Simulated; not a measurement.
# BiKS2, r2SCAN: a self-consistent calculation at fixed positions

Program: an electronic-structure code (development build), plane waves with its own PAW datasets. The cell is strained, with displaced atoms. It was generated, and needn't be a real material.

## Input

Lengths are in Å, energies in eV and positions fractional. Keys for the starting density, mixing and convergence are left out.

```yaml
crystal:
  lattice:
    - [2.058592, 3.488979, -0.090677]
    - [-2.165513, 3.550709, -0.060902]
    - [-0.017463, -2.502639, 7.542706]
  atoms:
    - { symbol: Bi, position: [0.931872, 0.04763, 0.959734] }
    - { symbol: K, position: [0.493, 0.542364, 0.511563] }
    - { symbol: S, position: [0.783857, 0.759575, 0.243099] }
    - { symbol: S, position: [0.262862, 0.268029, 0.785417] }
kpoints:
  mp_grid: { grid: [5, 5, 3], shift: [0.5, 0.5, 0.0] }
magnetization:
  spin_polarized: false
scf:
  occupations: { method: cold, width: 0.0162 }
  lower_state_search: "off"
hamiltonian:
  pseudopotentials: { kind: paw }
  xc: r2scan
basis:
  ecutwfc: 500
```

## Result

- Free energy: -15767.9160 eV per cell, -3941.9790 eV per atom (its zero depends on the PAW datasets)
- Energy extrapolated to zero smearing: -15767.9160 eV per cell
- Valence electrons: 36
- k-points at the start of the run: 38
- Spin: not polarised

Electrons near each atom are the smooth valence density's integral over a sphere (radii in Å: Bi 1.40, K 1.40, S 1.32). The spheres may overlap, only waves up to 11 Å⁻¹ are summed, and the values aren't ionic charges.

| Atom | Electrons |
|---|---|
| Bi 1 | 12.61 |
| K 2 | 7.87 |
| S 3 | 5.15 |
| S 4 | 5.39 |

Long-wave Fourier components of the smooth valence density, as the integral over the cell of the density times exp(-iG·r), in electrons:

| h k l | d, Å | Re | Im |
|---|---|---|---|
| 0 0 1 | 7.487 | 6.23 | 3.55 |
| 0 0 2 | 3.743 | 7.27 | 4.95 |
| 0 1 0 | 3.616 | 3.04 | -1.14 |
| 1 0 0 | 3.510 | 2.93 | 3.32 |
| 0 1 -1 | 3.497 | 6.65 | -5.84 |
| 1 1 -1 | 3.497 | 2.16 | -0.07 |
| 1 0 -1 | 3.439 | 7.99 | 2.58 |
| 1 1 0 | 3.316 | 7.88 | 1.31 |
| 0 1 1 | 3.059 | 18.2 | -2.99 |
| 1 1 -2 | 3.039 | 17.7 | -3.59 |
| 1 0 1 | 2.968 | 16.1 | 3.47 |
| 0 1 -2 | 2.854 | -0.78 | -4.86 |
| 1 0 -2 | 2.844 | 1.12 | -1.52 |
| 1 1 1 | 2.713 | 1.73 | 4.06 |

This state isn't known to be the ground state.
